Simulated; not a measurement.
# K2CsAlF6, HSE06: a self-consistent calculation at fixed positions

Program: an electronic-structure code (development build), plane waves with its own PAW datasets. The cell is a known structure type with other elements put in, at an estimated volume. It was generated, and needn't be a real material.

## Input

Lengths are in Å, energies in eV and positions fractional. Keys for the starting density, mixing and convergence are left out.

```yaml
crystal:
  lattice:
    - [0.0, 4.234712, 4.234712]
    - [4.234712, 0.0, 4.234712]
    - [4.234712, 4.234712, 0.0]
  atoms:
    - { symbol: K, position: [0.25, 0.25, 0.25] }
    - { symbol: K, position: [0.75, 0.75, 0.75] }
    - { symbol: Cs, position: [0.5, 0.5, 0.5] }
    - { symbol: Al, position: [0.0, 0.0, 0.0] }
    - { symbol: F, position: [0.7775, 0.2225, 0.2225] }
    - { symbol: F, position: [0.2225, 0.7775, 0.2225] }
    - { symbol: F, position: [0.2225, 0.7775, 0.7775] }
    - { symbol: F, position: [0.7775, 0.2225, 0.7775] }
    - { symbol: F, position: [0.2225, 0.2225, 0.7775] }
    - { symbol: F, position: [0.7775, 0.7775, 0.2225] }
kpoints:
  mp_grid: { grid: [2, 2, 2], shift: [0, 0, 0] }
magnetization:
  spin_polarized: false
scf:
  occupations: { method: gaussian, width: 0.1793 }
hamiltonian:
  pseudopotentials: { kind: paw }
  xc: hse06
total_charge: -2
basis:
  ecutwfc: 420
```

## Result

The hybrid ran on the mesh above. Its free energy and density were then corrected to a 4×4×4 mesh, by adding the change that a PBE run showed between the two meshes.

- Free energy: -14128.2079 eV per cell, -1412.8208 eV per atom (its zero depends on the PAW datasets)
- Valence electrons: 74
- k-points at the start of the run: 3
- Spin: not polarised

Electrons near each atom are the smooth valence density's integral over a sphere (radii in Å: K 1.40, Cs 1.40, Al 1.40, F 0.96). The spheres may overlap, only waves up to 11 Å⁻¹ are summed, and the values aren't ionic charges.

| Atom | Electrons |
|---|---|
| K 1 | 7.94 |
| K 2 | 7.94 |
| Cs 3 | 7.14 |
| Al 4 | 3.76 |
| F 5 | 6.83 |
| F 6 | 6.83 |
| F 7 | 6.83 |
| F 8 | 6.83 |
| F 9 | 6.83 |
| F 10 | 6.83 |

Long-wave Fourier components of the smooth valence density, as its integral over the cell times exp(-iG·r), in electrons:

| h k l | d, Å | Re | Im |
|---|---|---|---|
| 0 0 1 | 4.890 | 2.23 | 0.00 |
| 0 1 0 | 4.890 | 2.23 | 0.00 |
| 1 0 0 | 4.890 | 2.23 | 0.00 |
| 1 1 1 | 4.890 | 2.23 | 0.00 |
| 0 1 1 | 4.235 | 6.60 | 0.00 |
| 1 0 1 | 4.235 | 6.60 | 0.00 |
| 1 1 0 | 4.235 | 6.60 | 0.00 |
| 1 2 1 | 2.994 | 3.67 | 0.00 |
| 2 1 1 | 2.994 | 3.67 | 0.00 |
| 0 1 -1 | 2.994 | 3.67 | 0.00 |
| 1 0 -1 | 2.994 | 3.67 | 0.00 |
| 1 1 2 | 2.994 | 3.67 | 0.00 |
| 1 -1 0 | 2.994 | 3.67 | 0.00 |
| 0 1 2 | 2.554 | -3.45 | 0.00 |

This state isn't known to be the ground state.
